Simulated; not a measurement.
# Tm4InGe4Ni, PBE: a self-consistent calculation at fixed positions

Program: an electronic-structure code (development build), plane waves with its own PAW datasets. The cell is a crystal's, with a point defect. It was generated, and needn't be a real material.

## Input

Lengths are in Å, energies in eV and positions fractional. Keys for the starting density, mixing and convergence are left out.

```yaml
crystal:
  lattice:
    - [0.125261, 4.215143, 0.021068]
    - [7.465021, -1.878741, 0.188815]
    - [2.007258, 0.033015, -6.471426]
  atoms:
    - { symbol: Tm, position: [0.424908, 0.834289, 0.381072] }
    - { symbol: Tm, position: [0.607601, 0.189114, 0.609246] }
    - { symbol: Tm, position: [0.327915, 0.673167, 0.949123] }
    - { symbol: Tm, position: [0.675013, 0.321985, 0.083845] }
    - { symbol: In, position: [0.967817, 0.994528, 0.005089] }
    - { symbol: Ge, position: [0.224312, 0.416587, 0.722968] }
    - { symbol: Ge, position: [0.807188, 0.595353, 0.256223] }
    - { symbol: Ge, position: [0.032441, 0.117762, 0.346257] }
    - { symbol: Ge, position: [0.921883, 0.863509, 0.671145] }
    - { symbol: Ni, position: [0.213371, 0.443089, 0.365397] }
kpoints:
  mp_grid: { grid: [5, 3, 3], shift: [0.5, 0.0, 0.5] }
magnetization:
  spin_polarized: false
scf:
  occupations: { method: fermi_dirac }
  lower_state_search: "off"
hamiltonian:
  pseudopotentials: { kind: paw }
  xc: pbe
basis:
  ecutwfc: 420
```

## Result

- Free energy: -80267.9047 eV per cell, -8026.7905 eV per atom (its zero depends on the PAW datasets)
- Energy extrapolated to zero smearing: -80267.1729 eV per cell
- Valence electrons: 179
- k-points at the start of the run: 23
- Spin: not polarised

Electrons near each atom are the smooth valence density's integral over a sphere (radii in Å: Tm 1.40, In 1.40, Ge 1.40, Ni 1.38). The spheres may overlap, only waves up to 11 Å⁻¹ are summed, and the values aren't ionic charges.

| Atom | Electrons |
|---|---|
| Tm 1 | 20.92 |
| Tm 2 | 20.95 |
| Tm 3 | 20.98 |
| Tm 4 | 21.05 |
| In 5 | 11.61 |
| Ge 6 | 12.99 |
| Ge 7 | 13.21 |
| Ge 8 | 13.29 |
| Ge 9 | 13.08 |
| Ni 10 | 17.86 |

Long-wave Fourier components of the smooth valence density, as its integral over the cell times exp(-iG·r), in electrons:

| h k l | d, Å | Re | Im |
|---|---|---|---|
| 0 1 0 | 7.239 | -8.77 | -5.34 |
| 0 0 1 | 6.522 | -9.47 | -17.3 |
| 0 1 1 | 5.669 | -13.0 | 18.1 |
| 0 1 -1 | 4.301 | -16.8 | -1.60 |
| 1 0 0 | 4.109 | -7.97 | -7.28 |
| 1 -1 0 | 3.978 | -14.5 | 19.4 |
| 0 2 0 | 3.619 | -13.1 | 11.9 |
| 0 2 1 | 3.606 | -2.92 | -18.8 |
| 1 0 1 | 3.590 | 6.54 | 5.83 |
| 1 -1 -1 | 3.527 | 1.73 | -12.6 |
| 1 0 -1 | 3.372 | -1.18 | 9.27 |
| 0 1 2 | 3.330 | -23.1 | -5.32 |
| 1 -1 1 | 3.279 | -0.36 | -5.95 |
| 1 1 0 | 3.271 | 30.3 | 16.9 |

This state isn't known to be the ground state.
